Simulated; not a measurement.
# BSc6, PBE: a self-consistent calculation at fixed positions

Program: an electronic-structure code (development build), plane waves with its own PAW datasets. The system is an isolated atom, molecule or cluster in a periodic box.

## Input

Lengths are in Å, energies in eV and positions fractional. Keys for the starting density, mixing and convergence are left out.

```yaml
crystal:
  lattice:
    - [13.42124, 0.0, 0.0]
    - [0.0, 14.601899, 0.0]
    - [0.0, 0.0, 13.357431]
  atoms:
    - { symbol: B, position: [0.497610481, 0.514362874, 0.504216419] }
    - { symbol: Sc, position: [0.390390288, 0.556785321, 0.376053152] }
    - { symbol: Sc, position: [0.374265272, 0.509620204, 0.60973855] }
    - { symbol: Sc, position: [0.459295435, 0.344003471, 0.461349448] }
    - { symbol: Sc, position: [0.537556092, 0.655996529, 0.529664679] }
    - { symbol: Sc, position: [0.625734728, 0.509153836, 0.387133446] }
    - { symbol: Sc, position: [0.611594083, 0.462320536, 0.623946848] }
kpoints:
  mp_grid: { grid: [1, 1, 1], shift: [0.0, 0.0, 0.0] }
magnetization:
  spin_polarized: false
scf:
  occupations: { method: gaussian, width: 0.0408 }
  lower_state_search: "off"
hamiltonian:
  pseudopotentials: { kind: paw }
  xc: pbe
basis:
  ecutwfc: 420
```

## Result

- Free energy: -12957.8598 eV per cell, -1851.1228 eV per atom (its zero depends on the PAW datasets)
- Energy extrapolated to zero smearing: -12957.8223 eV per cell
- Valence electrons: 69
- k-points at the start of the run: 1
- Spin: not polarised

Electrons near each atom are the smooth valence density's integral over a sphere (radii in Å: B 1.15, Sc 1.40). The spheres may overlap, only waves up to 11 Å⁻¹ are summed, and the values aren't ionic charges.

| Atom | Electrons |
|---|---|
| B 1 | 2.98 |
| Sc 2 | 9.43 |
| Sc 3 | 9.53 |
| Sc 4 | 9.28 |
| Sc 5 | 9.55 |
| Sc 6 | 9.43 |
| Sc 7 | 9.41 |

Long-wave Fourier components of the smooth valence density, as its integral over the cell times exp(-iG·r), in electrons:

| h k l | d, Å | Re | Im |
|---|---|---|---|
| 0 1 0 | 14.602 | -56.3 | 2.70 |
| 1 0 0 | 13.421 | -54.7 | -0.13 |
| 0 0 1 | 13.357 | -55.0 | -0.69 |
| 1 1 0 | 9.881 | 43.3 | -2.23 |
| 1 -1 0 | 9.881 | 44.0 | 1.89 |
| 0 1 1 | 9.856 | 44.4 | -1.96 |
| 0 1 -1 | 9.856 | 43.3 | -2.30 |
| 1 0 1 | 9.468 | 43.4 | 0.86 |
| 1 0 -1 | 9.468 | 45.2 | -0.44 |
| 1 1 1 | 7.944 | -32.9 | 1.65 |
| 1 1 -1 | 7.944 | -33.5 | 1.72 |
| 1 -1 1 | 7.944 | -35.7 | -2.05 |
| 1 -1 -1 | 7.944 | -35.6 | -1.26 |
| 0 2 0 | 7.301 | 30.6 | -4.66 |

This state isn't known to be the ground state.
